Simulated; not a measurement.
# Zn2Cl2, PBE: a self-consistent calculation at fixed positions

Program: an electronic-structure code (development build), plane waves with its own PAW datasets. The cell is a known structure type with other elements put in, then strained and with its atoms displaced. It was generated, and needn't be a real material.

## Input

Lengths are in Å, energies in eV and positions fractional. Keys for the starting density, mixing and convergence are left out.

```yaml
crystal:
  lattice:
    - [0.077663, 4.101087, 0.022304]
    - [4.107829, 0.077663, -0.065988]
    - [2.17331, 2.062144, -4.88981]
  atoms:
    - { symbol: Zn, position: [0.125718, 0.116192, 0.753469] }
    - { symbol: Zn, position: [0.888118, 0.883817, 0.228064] }
    - { symbol: Cl, position: [0.341596, 0.335676, 0.307224] }
    - { symbol: Cl, position: [0.6596, 0.646573, 0.697889] }
kpoints:
  mp_grid: { grid: [5, 5, 4], shift: [0.5, 0.5, 0.5] }
magnetization:
  spin_polarized: false
scf:
  occupations: { method: fermi_dirac }
  lower_state_search: "off"
hamiltonian:
  pseudopotentials: { kind: paw }
  xc: pbe
basis:
  ecutwfc: 420
```

## Result

- Free energy: -8799.5871 eV per cell, -2199.8968 eV per atom (its zero depends on the PAW datasets)
- Energy extrapolated to zero smearing: -8799.5871 eV per cell
- Valence electrons: 38
- k-points at the start of the run: 50
- Spin: not polarised

Electrons near each atom are the smooth valence density's integral over a sphere (radii in Å: Zn 1.40, Cl 1.28). The spheres may overlap, only waves up to 11 Å⁻¹ are summed, and the values aren't ionic charges.

| Atom | Electrons |
|---|---|
| Zn 1 | 11.24 |
| Zn 2 | 11.13 |
| Cl 3 | 6.27 |
| Cl 4 | 6.24 |

Long-wave Fourier components of the smooth valence density, as its integral over the cell times exp(-iG·r), in electrons:

| h k l | d, Å | Re | Im |
|---|---|---|---|
| 0 0 1 | 4.866 | -1.86 | 0.17 |
| 0 1 1 | 3.827 | 8.27 | 0.58 |
| 1 0 0 | 3.794 | 8.92 | -0.58 |
| 1 0 1 | 3.761 | 8.32 | 0.31 |
| 0 1 0 | 3.738 | 8.96 | -0.28 |
| 1 1 1 | 2.957 | 23.6 | 0.49 |
| 1 -1 0 | 2.846 | 22.9 | -1.10 |
| 0 1 2 | 2.587 | -4.12 | -0.99 |
| 1 0 -1 | 2.558 | -3.95 | 1.02 |
| 1 1 2 | 2.544 | -0.43 | 0.05 |
| 1 0 2 | 2.529 | -4.12 | -0.86 |
| 1 1 0 | 2.510 | -0.55 | -0.17 |
| 0 1 -1 | 2.505 | -3.94 | 0.90 |
| 1 -1 -1 | 2.491 | -0.82 | -0.02 |

This state isn't known to be the ground state.
